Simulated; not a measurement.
# Li8Cl8, a composed functional: a self-consistent calculation at fixed positions

Program: an electronic-structure code (development build), plane waves with its own PAW datasets. The cell is a known structure type with other elements put in, then strained and with its atoms displaced. It was generated, and needn't be a real material.

## Input

Lengths are in Å, energies in eV and positions fractional. Keys for the starting density, mixing and convergence are left out.

```yaml
crystal:
  lattice:
    - [9.709831, -0.106824, 0.386803]
    - [-0.106814, 9.440841, -0.119512]
    - [0.163261, -0.050446, 4.288655]
  atoms:
    - { symbol: Li, position: [0.763968, 0.574414, 0.744458] }
    - { symbol: Li, position: [0.440797, 0.778363, 0.319725] }
    - { symbol: Li, position: [0.258063, 0.099896, 0.722326] }
    - { symbol: Li, position: [0.564883, 0.248096, 0.235103] }
    - { symbol: Li, position: [0.741154, 0.917816, 0.698312] }
    - { symbol: Li, position: [0.227075, 0.410176, 0.777697] }
    - { symbol: Li, position: [0.884367, 0.256197, 0.242089] }
    - { symbol: Li, position: [0.039946, 0.737369, 0.195403] }
    - { symbol: Cl, position: [0.259919, 0.917623, 0.222313] }
    - { symbol: Cl, position: [0.078473, 0.253795, 0.708741] }
    - { symbol: Cl, position: [0.776277, 0.493482, 0.192288] }
    - { symbol: Cl, position: [0.983437, 0.752524, 0.708661] }
    - { symbol: Cl, position: [0.24138, 0.561183, 0.266558] }
    - { symbol: Cl, position: [0.748678, 0.071241, 0.269765] }
    - { symbol: Cl, position: [0.57301, 0.743328, 0.79287] }
    - { symbol: Cl, position: [0.405643, 0.260575, 0.760467] }
kpoints:
  mp_grid: { grid: [2, 2, 4], shift: [0.0, 0.5, 0.0] }
magnetization:
  spin_polarized: false
scf:
  occupations: { method: fermi_dirac }
  lower_state_search: "off"
hamiltonian:
  pseudopotentials: { kind: paw }
  xc: { exchange: { rpbe: 0.79, rpw86: 0.21 }, correlation: pbe }
basis:
  ecutwfc: 420
```

## Result

- Free energy: -10357.7991 eV per cell, -647.3624 eV per atom (its zero depends on the PAW datasets)
- Energy extrapolated to zero smearing: -10357.7991 eV per cell
- Valence electrons: 80
- k-points at the start of the run: 8
- Spin: not polarised

Electrons near each atom are the smooth valence density's integral over a sphere (radii in Å: Li 1.40, Cl 1.28). The spheres may overlap, only waves up to 11 Å⁻¹ are summed, and the values aren't ionic charges.

| Atom | Electrons |
|---|---|
| Li 1 | 2.92 |
| Li 2 | 2.61 |
| Li 3 | 2.96 |
| Li 4 | 2.38 |
| Li 5 | 2.60 |
| Li 6 | 3.09 |
| Li 7 | 2.68 |
| Li 8 | 2.86 |
| Cl 9 | 6.24 |
| Cl 10 | 6.29 |
| Cl 11 | 6.28 |
| Cl 12 | 6.27 |
| Cl 13 | 6.23 |
| Cl 14 | 6.28 |
| Cl 15 | 6.26 |
| Cl 16 | 6.30 |

Long-wave Fourier components of the smooth valence density, as its integral over the cell times exp(-iG·r), in electrons:

| h k l | d, Å | Re | Im |
|---|---|---|---|
| 1 0 0 | 9.687 | 2.05 | -2.39 |
| 0 1 0 | 9.437 | -1.85 | 2.23 |
| 1 -1 0 | 6.831 | -0.11 | -0.74 |
| 1 1 0 | 6.690 | -5.08 | 0.50 |
| 2 0 0 | 4.843 | -11.3 | -0.18 |
| 0 2 0 | 4.719 | -10.7 | -1.71 |
| 2 -1 0 | 4.346 | -2.81 | -3.70 |
| 0 0 1 | 4.278 | 0.00 | 0.17 |
| 1 -2 0 | 4.277 | -4.71 | 4.99 |
| 2 1 0 | 4.273 | 3.84 | 3.10 |
| 1 2 0 | 4.207 | 5.27 | 3.19 |
| 1 0 1 | 4.030 | 0.97 | 1.61 |
| 0 1 -1 | 3.931 | -4.56 | 0.95 |
| 0 1 1 | 3.863 | -0.37 | 0.24 |

This state isn't known to be the ground state.
